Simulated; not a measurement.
# Cu6Tm3Ge6, PBE: a self-consistent calculation at fixed positions

Program: an electronic-structure code (development build), plane waves with its own PAW datasets. The cell is a slab in vacuum. It was generated, and needn't be a real material.

## Input

Lengths are in Å, energies in eV and positions fractional. Keys for the starting density, mixing and convergence are left out.

```yaml
crystal:
  lattice:
    - [4.117483, 0.0, 0.0]
    - [2.233487, -5.606062, 0.0]
    - [0.0, 0.0, 22.689202]
  atoms:
    - { symbol: Cu, position: [0.256919, 0.498981, 0.142869] }
    - { symbol: Cu, position: [0.117042, 0.756162, 0.296538] }
    - { symbol: Cu, position: [0.033773, 0.026892, 0.462885] }
    - { symbol: Cu, position: [0.612008, 0.821912, 0.022503] }
    - { symbol: Cu, position: [0.396617, 0.070863, 0.173746] }
    - { symbol: Cu, position: [0.283365, 0.421989, 0.345312] }
    - { symbol: Tm, position: [0.945564, 0.146335, 0.082367] }
    - { symbol: Tm, position: [0.82518, 0.453208, 0.245484] }
    - { symbol: Tm, position: [0.583224, 0.739388, 0.403057] }
    - { symbol: Ge, position: [0.618163, 0.721846, 0.122339] }
    - { symbol: Ge, position: [0.470564, 0.003278, 0.274618] }
    - { symbol: Ge, position: [0.297804, 0.370489, 0.441484] }
    - { symbol: Ge, position: [0.16364, 0.596399, 0.03915] }
    - { symbol: Ge, position: [0.098137, 0.844973, 0.205963] }
    - { symbol: Ge, position: [0.959387, 0.147511, 0.365471] }
kpoints:
  mp_grid: { grid: [5, 3, 1], shift: [0.0, 0.5, 0.0] }
magnetization:
  spin_polarized: false
scf:
  occupations: { method: fermi_dirac }
  lower_state_search: "off"
hamiltonian:
  pseudopotentials: { kind: paw }
  xc: pbe
basis:
  ecutwfc: 420
```

## Result

- Free energy: -104254.0579 eV per cell, -6950.2705 eV per atom (its zero depends on the PAW datasets)
- Energy extrapolated to zero smearing: -104253.4382 eV per cell
- Valence electrons: 267
- k-points at the start of the run: 8
- Spin: not polarised

Electrons near each atom are the smooth valence density's integral over a sphere (radii in Å: Cu 1.40, Tm 1.40, Ge 1.40). The spheres may overlap, only waves up to 11 Å⁻¹ are summed, and the values aren't ionic charges.

| Atom | Electrons |
|---|---|
| Cu 1 | 18.83 |
| Cu 2 | 19.17 |
| Cu 3 | 18.37 |
| Cu 4 | 18.59 |
| Cu 5 | 18.99 |
| Cu 6 | 18.97 |
| Tm 7 | 20.83 |
| Tm 8 | 20.90 |
| Tm 9 | 20.89 |
| Ge 10 | 13.19 |
| Ge 11 | 13.11 |
| Ge 12 | 12.88 |
| Ge 13 | 12.97 |
| Ge 14 | 13.41 |
| Ge 15 | 12.97 |

Long-wave Fourier components of the smooth valence density, as the integral over the cell of the density times exp(-iG·r), in electrons:

| h k l | d, Å | Re | Im |
|---|---|---|---|
| 0 0 1 | 22.689 | 9.41 | -175 |
| 0 0 2 | 11.345 | -9.47 | -2.50 |
| 0 0 3 | 7.563 | 5.88 | -54.7 |
| 0 0 4 | 5.672 | -8.32 | 0.53 |
| 0 1 0 | 5.606 | 5.72 | 22.9 |
| 0 1 1 | 5.442 | 9.90 | 20.5 |
| 0 1 -1 | 5.442 | -13.1 | 13.8 |
| 0 1 2 | 5.026 | 14.6 | -3.54 |
| 0 1 -2 | 5.026 | 12.3 | 8.52 |
| 0 0 5 | 4.538 | 6.90 | -28.2 |
| 0 1 3 | 4.504 | -18.9 | 16.4 |
| 0 1 -3 | 4.504 | -9.74 | 22.8 |
| 0 1 4 | 3.987 | 21.9 | 27.6 |
| 0 1 -4 | 3.987 | 9.38 | 7.05 |

This state isn't known to be the ground state. Spin polarisation was switched off, and a magnetic state may lie much lower.
